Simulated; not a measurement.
# Ir2Cr2O8, a composed functional: a self-consistent calculation at fixed positions

Program: an electronic-structure code (development build), plane waves with its own PAW datasets. The cell is a slab in vacuum. It was generated, and needn't be a real material.

## Input

Lengths are in Å, energies in eV and positions fractional. Keys for the starting density, mixing and convergence are left out.

```yaml
crystal:
  lattice:
    - [4.98075, 0.0, 0.0]
    - [-0.168335, -6.290028, 0.0]
    - [0.0, 0.0, 14.303235]
  atoms:
    - { symbol: Ir, position: [0.846888, 0.992183, 0.174873] }
    - { symbol: Ir, position: [0.832551, 0.4797, 0.162818] }
    - { symbol: Cr, position: [0.308176, 0.747702, 0.037822] }
    - { symbol: Cr, position: [0.375248, 0.211237, 0.276753] }
    - { symbol: O, position: [0.139955, 0.955607, 0.089225] }
    - { symbol: O, position: [0.5085, 0.433563, 0.239677] }
    - { symbol: O, position: [0.522144, 0.006143, 0.244278] }
    - { symbol: O, position: [0.136469, 0.525146, 0.087997] }
    - { symbol: O, position: [0.641241, 0.724151, 0.093902] }
    - { symbol: O, position: [0.01896, 0.226315, 0.236624] }
    - { symbol: O, position: [0.698707, 0.225963, 0.077636] }
    - { symbol: O, position: [0.947943, 0.707856, 0.256647] }
kpoints:
  mp_grid: { grid: [4, 3, 1], shift: [0.0, 0.0, 0.0] }
magnetization:
  spin_polarized: false
scf:
  occupations: { method: fermi_dirac }
  lower_state_search: "off"
hamiltonian:
  pseudopotentials: { kind: paw }
  xc: { exchange: slater, correlation: lda }
basis:
  ecutwfc: 420
```

## Result

- Free energy: -34401.2161 eV per cell, -2866.7680 eV per atom (its zero depends on the PAW datasets)
- Energy extrapolated to zero smearing: -34401.0075 eV per cell
- Valence electrons: 110
- k-points at the start of the run: 7
- Spin: not polarised

Electrons near each atom are the smooth valence density's integral over a sphere (radii in Å: Ir 1.40, Cr 1.40, O 0.95). The spheres may overlap, only waves up to 11 Å⁻¹ are summed, and the values aren't ionic charges.

| Atom | Electrons |
|---|---|
| Ir 1 | 16.39 |
| Ir 2 | 16.35 |
| Cr 3 | 14.38 |
| Cr 4 | 15.60 |
| O 5 | 5.66 |
| O 6 | 5.74 |
| O 7 | 5.85 |
| O 8 | 5.67 |
| O 9 | 5.59 |
| O 10 | 5.70 |
| O 11 | 5.44 |
| O 12 | 5.45 |

Long-wave Fourier components of the smooth valence density, as its integral over the cell times exp(-iG·r), in electrons:

| h k l | d, Å | Re | Im |
|---|---|---|---|
| 0 0 1 | 14.303 | 48.2 | -81.6 |
| 0 0 2 | 7.152 | -28.8 | -49.4 |
| 0 1 0 | 6.290 | 2.49 | -1.00 |
| 0 1 1 | 5.758 | -11.9 | 10.6 |
| 0 1 -1 | 5.758 | 8.63 | 16.8 |
| 1 0 0 | 4.979 | 3.73 | 7.10 |
| 0 0 3 | 4.768 | -15.9 | 3.31 |
| 0 1 2 | 4.723 | 4.45 | 25.3 |
| 0 1 -2 | 4.723 | -13.1 | 21.1 |
| 1 0 1 | 4.702 | 16.9 | -1.26 |
| 1 0 -1 | 4.702 | -5.92 | 6.90 |
| 1 0 2 | 4.086 | 13.8 | -26.4 |
| 1 0 -2 | 4.086 | -17.8 | -0.92 |
| 1 -1 0 | 3.956 | -5.67 | -7.06 |

This state isn't known to be the ground state.
